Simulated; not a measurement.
# Cl2Cu6O8, PBE: a self-consistent calculation at fixed positions

Program: an electronic-structure code (development build), plane waves with its own PAW datasets. The cell is a known structure type with other elements put in, at an estimated volume. It was generated, and needn't be a real material.

## Input

Lengths are in Å, energies in eV and positions fractional. Keys for the starting density, mixing and convergence are left out.

```yaml
crystal:
  lattice:
    - [0.0, 10.70188407, 0.0]
    - [5.29781895, -2.67547102, 0.0]
    - [0.0, 0.0, -3.80554315]
  atoms:
    - { symbol: Cl, position: [0.0, 0.0, 0.0] }
    - { symbol: Cl, position: [0.5, 0.0, 0.0] }
    - { symbol: Cu, position: [0.124, 0.496, 0.5], spin: 1.0 }
    - { symbol: Cu, position: [0.624, 0.496, 0.5], spin: 1.0 }
    - { symbol: Cu, position: [0.376, 0.504, 0.5], spin: 1.0 }
    - { symbol: Cu, position: [0.876, 0.504, 0.5], spin: 1.0 }
    - { symbol: Cu, position: [0.0, 0.0, 0.5], spin: 1.0 }
    - { symbol: Cu, position: [0.5, 0.0, 0.5], spin: 1.0 }
    - { symbol: O, position: [0.1895, 0.254, 0.5] }
    - { symbol: O, position: [0.6895, 0.254, 0.5] }
    - { symbol: O, position: [0.3105, 0.746, 0.5] }
    - { symbol: O, position: [0.8105, 0.746, 0.5] }
    - { symbol: O, position: [0.4375, 0.254, 0.5] }
    - { symbol: O, position: [0.9375, 0.254, 0.5] }
    - { symbol: O, position: [0.0625, 0.746, 0.5] }
    - { symbol: O, position: [0.5625, 0.746, 0.5] }
kpoints:
  mp_grid: { grid: [2, 4, 5], shift: [0.0, 0.5, 0.0] }
magnetization:
  spin_polarized: true
scf:
  occupations: { method: fermi_dirac, width: 0.1038 }
hamiltonian:
  pseudopotentials: { kind: paw }
  xc: pbe
basis:
  ecutwfc: 420
```

## Result

- Free energy: -46427.4934 eV per cell, -2901.7183 eV per atom (its zero depends on the PAW datasets)
- Energy extrapolated to zero smearing: -46427.2493 eV per cell
- Valence electrons: 176
- k-points at the start of the run: 12
- Spin: collinear, with every site's spin moment under 0.01 μB

Electrons near each atom are the smooth valence density's integral over a sphere (radii in Å: Cl 1.28, Cu 1.40, O 0.95). The spheres may overlap, only waves up to 11 Å⁻¹ are summed, and the values aren't ionic charges.

| Atom | Electrons |
|---|---|
| Cl 1 | 6.82 |
| Cl 2 | 6.82 |
| Cu 3 | 19.58 |
| Cu 4 | 19.58 |
| Cu 5 | 19.58 |
| Cu 6 | 19.58 |
| Cu 7 | 20.72 |
| Cu 8 | 20.72 |
| O 9 | 5.60 |
| O 10 | 5.60 |
| O 11 | 5.60 |
| O 12 | 5.60 |
| O 13 | 5.60 |
| O 14 | 5.60 |
| O 15 | 5.60 |
| O 16 | 5.60 |

Long-wave Fourier components of the smooth valence density, as its integral over the cell times exp(-iG·r), in electrons:

| h k l | d, Å | Re | Im |
|---|---|---|---|
| 0 1 0 | 5.298 | -23.9 | 0.00 |
| 2 -1 0 | 4.776 | 44.3 | 0.00 |
| 2 0 0 | 4.776 | 44.3 | 0.00 |
| 0 0 1 | 3.805 | -125 | 0.00 |
| 0 1 1 | 3.091 | 37.5 | 0.00 |
| 0 1 -1 | 3.091 | 37.5 | 0.00 |
| 2 -1 1 | 2.976 | -22.2 | 0.00 |
| 2 -1 -1 | 2.976 | -22.2 | 0.00 |
| 2 0 1 | 2.976 | -22.2 | 0.00 |
| 2 0 -1 | 2.976 | -22.2 | 0.00 |
| 2 -2 0 | 2.948 | 33.3 | 0.00 |
| 2 1 0 | 2.948 | 33.3 | 0.00 |
| 4 -1 0 | 2.675 | 54.9 | 0.00 |
| 0 2 0 | 2.649 | 54.5 | 0.00 |

This state isn't known to be the ground state.
